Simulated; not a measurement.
# Gd2Mo2C3, PBE: a self-consistent calculation at fixed positions

Program: an electronic-structure code (development build), plane waves with its own PAW datasets. The cell is strained, with displaced atoms. It was generated, and needn't be a real material.

## Input

Lengths are in Å, energies in eV and positions fractional. Keys for the starting density, mixing and convergence are left out.

```yaml
crystal:
  lattice:
    - [-0.010173, 3.303896, 0.00768]
    - [5.82518, -1.669931, 0.002455]
    - [2.209708, -0.018953, -5.17121]
  atoms:
    - { symbol: Gd, position: [0.404988, 0.780904, 0.812306], spin: 7.0 }
    - { symbol: Gd, position: [0.601632, 0.21252, 0.180822], spin: 7.0 }
    - { symbol: Mo, position: [0.152699, 0.310026, 0.675668], spin: 2.0 }
    - { symbol: Mo, position: [0.83718, 0.690093, 0.319581], spin: 2.0 }
    - { symbol: C, position: [0.249599, 0.505941, 0.26236] }
    - { symbol: C, position: [0.736417, 0.492243, 0.734857] }
    - { symbol: C, position: [0.996164, 0.001331, 0.999415] }
kpoints:
  mp_grid: { grid: [6, 4, 4], shift: [0.5, 0.5, 0.0] }
magnetization:
  spin_polarized: true
scf:
  occupations: { method: gaussian, width: 0.1327 }
hamiltonian:
  pseudopotentials: { kind: paw }
  xc: pbe
basis:
  ecutwfc: 420
```

## Result

- Free energy: -29331.2449 eV per cell, -4190.1778 eV per atom (its zero depends on the PAW datasets)
- Energy extrapolated to zero smearing: -29331.2329 eV per cell
- Valence electrons: 76
- k-points at the start of the run: 48
- Spin: collinear
- Total spin moment of the cell: about 14.0 μB

Electrons near each atom are the smooth valence density's integral over a sphere (radii in Å: Gd 1.40, Mo 1.40, C 1.06). The spheres may overlap, only waves up to 11 Å⁻¹ are summed, and the values aren't ionic charges. The spin moments are the program's own, from other spheres that don't overlap.

| Atom | Electrons | Spin moment, μB |
|---|---|---|
| Gd 1 | 15.97 | 6.83 |
| Gd 2 | 15.97 | 6.82 |
| Mo 3 | 13.22 | -0.04 |
| Mo 4 | 13.21 | -0.04 |
| C 5 | 3.99 | -0.03 |
| C 6 | 4.01 | -0.03 |
| C 7 | 4.00 | -0.04 |

Long-wave Fourier components of the smooth valence density, as its integral over the cell times exp(-iG·r), in electrons:

| h k l | d, Å | Re | Im |
|---|---|---|---|
| 0 1 0 | 5.354 | -5.54 | 0.07 |
| 0 0 1 | 5.174 | 4.78 | 0.12 |
| 0 1 1 | 4.770 | 2.97 | -0.66 |
| 1 -1 0 | 3.160 | -4.16 | 1.06 |
| 0 1 -1 | 3.154 | 13.1 | 0.12 |
| 1 0 0 | 3.154 | -6.50 | 0.71 |
| 0 2 1 | 2.883 | -17.9 | -1.06 |
| 1 -1 -1 | 2.854 | 11.1 | -0.34 |
| 1 0 1 | 2.836 | 9.23 | 0.18 |
| 0 1 2 | 2.798 | -17.4 | -1.19 |
| 0 2 0 | 2.677 | -20.6 | -0.68 |
| 0 0 2 | 2.587 | -22.1 | -0.82 |
| 1 0 -1 | 2.569 | -22.3 | 0.62 |
| 1 -1 1 | 2.563 | -23.1 | -0.01 |

This state isn't known to be the ground state.
